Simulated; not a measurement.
# Ge, r2SCAN: a self-consistent calculation at fixed positions

Program: an electronic-structure code (development build), plane waves with its own PAW datasets. The system is an isolated atom, molecule or cluster in a periodic box.

## Input

Lengths are in Å, energies in eV and positions fractional. Keys for the starting density, mixing and convergence are left out.

```yaml
crystal:
  lattice:
    - [10.937143, 0.0, 0.0]
    - [0.0, 11.199203, 0.0]
    - [0.0, 0.0, 10.557416]
  atoms:
    - { symbol: Ge, position: [0.434038, 0.78539, 0.350141] }
kpoints:
  mp_grid: { grid: [1, 1, 1], shift: [0.0, 0.0, 0.0] }
magnetization:
  spin_polarized: false
scf:
  occupations: { method: fermi_dirac }
  lower_state_search: "off"
hamiltonian:
  pseudopotentials: { kind: paw }
  xc: r2scan
basis:
  ecutwfc: 500
```

## Result

- Free energy: -4298.1829 eV per cell, -4298.1829 eV per atom (its zero depends on the PAW datasets)
- Energy extrapolated to zero smearing: -4297.9920 eV per cell
- Valence electrons: 14
- k-points at the start of the run: 1
- Spin: not polarised

Electrons near each atom are the smooth valence density's integral over a sphere (radii in Å: Ge 1.40). The spheres may overlap, only waves up to 11 Å⁻¹ are summed, and the values aren't ionic charges.

| Atom | Electrons |
|---|---|
| Ge 1 | 12.31 |

Long-wave Fourier components of the smooth valence density, as its integral over the cell times exp(-iG·r), in electrons:

| h k l | d, Å | Re | Im |
|---|---|---|---|
| 0 1 0 | 11.199 | 2.97 | 13.1 |
| 1 0 0 | 10.937 | -12.3 | -5.42 |
| 0 0 1 | 10.557 | -7.90 | -10.8 |
| 1 1 0 | 7.825 | 2.48 | -12.7 |
| 1 -1 0 | 7.825 | -7.72 | 10.4 |
| 0 1 1 | 7.682 | 8.54 | -9.74 |
| 0 1 -1 | 7.682 | -11.9 | -5.13 |
| 1 0 1 | 7.596 | 2.76 | 12.6 |
| 1 0 -1 | 7.596 | 11.2 | -6.50 |
| 1 1 1 | 6.286 | -11.3 | 5.30 |
| 1 1 -1 | 6.286 | 8.52 | 9.16 |
| 1 -1 1 | 6.286 | 12.5 | 0.10 |
| 1 -1 -1 | 6.286 | -3.75 | -11.9 |
| 0 2 0 | 5.600 | -11.0 | 5.24 |

This state isn't known to be the ground state.
